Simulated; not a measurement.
# KCeS2, a composed functional: a self-consistent calculation at fixed positions

Program: an electronic-structure code (development build), plane waves with its own PAW datasets. The cell is a known structure type with other elements put in, at an estimated volume. It was generated, and needn't be a real material.

## Input

Lengths are in Å, energies in eV and positions fractional. Keys for the starting density, mixing and convergence are left out.

```yaml
crystal:
  lattice:
    - [4.222914, 0.0, 0.0]
    - [-2.111457, 3.657154, 0.0]
    - [-2.111457, 1.219051, 7.405642]
  atoms:
    - { symbol: K, position: [0.0, 0.0, 0.0] }
    - { symbol: Ce, position: [0.5, 0.5, 0.5] }
    - { symbol: S, position: [0.23595, 0.76405, 0.70785] }
    - { symbol: S, position: [0.76405, 0.23595, 0.29215] }
kpoints:
  mp_grid: { grid: [5, 5, 3], shift: [0.0, 0.0, 0.5] }
magnetization:
  spin_polarized: false
scf:
  occupations: { method: fermi_dirac }
  lower_state_search: "off"
hamiltonian:
  pseudopotentials: { kind: paw }
  xc: { exchange: { rpbe: 0.1, slater: 0.9 }, correlation: pbe }
basis:
  ecutwfc: 420
```

## Result

- Free energy: -9562.0841 eV per cell, -2390.5210 eV per atom (its zero depends on the PAW datasets)
- Energy extrapolated to zero smearing: -9561.9310 eV per cell
- Valence electrons: 33
- k-points at the start of the run: 24
- Spin: not polarised

Electrons near each atom are the smooth valence density's integral over a sphere (radii in Å: K 1.40, Ce 1.40, S 1.32). The spheres may overlap, only waves up to 11 Å⁻¹ are summed, and the values aren't ionic charges.

| Atom | Electrons |
|---|---|
| K 1 | 7.83 |
| Ce 2 | 9.26 |
| S 3 | 5.25 |
| S 4 | 5.25 |

Long-wave Fourier components of the smooth valence density, as its integral over the cell times exp(-iG·r), in electrons:

| h k l | d, Å | Re | Im |
|---|---|---|---|
| 0 0 1 | 7.406 | -4.85 | 0.00 |
| 0 0 2 | 3.703 | 5.91 | 0.00 |
| 0 1 0 | 3.609 | 0.56 | 0.00 |
| 1 0 0 | 3.609 | 0.56 | 0.00 |
| 1 -1 -1 | 3.609 | 0.56 | 0.00 |
| 1 -1 0 | 3.474 | 4.85 | 0.00 |
| 1 0 -1 | 3.474 | 4.85 | 0.00 |
| 0 1 1 | 3.474 | 4.85 | 0.00 |
| 0 1 -1 | 3.054 | 14.9 | 0.00 |
| 1 0 1 | 3.054 | 14.9 | 0.00 |
| 1 -1 -2 | 3.054 | 14.9 | 0.00 |
| 0 1 2 | 2.824 | 2.64 | 0.00 |
| 1 0 -2 | 2.824 | 2.64 | 0.00 |
| 1 -1 1 | 2.824 | 2.64 | 0.00 |

This state isn't known to be the ground state.
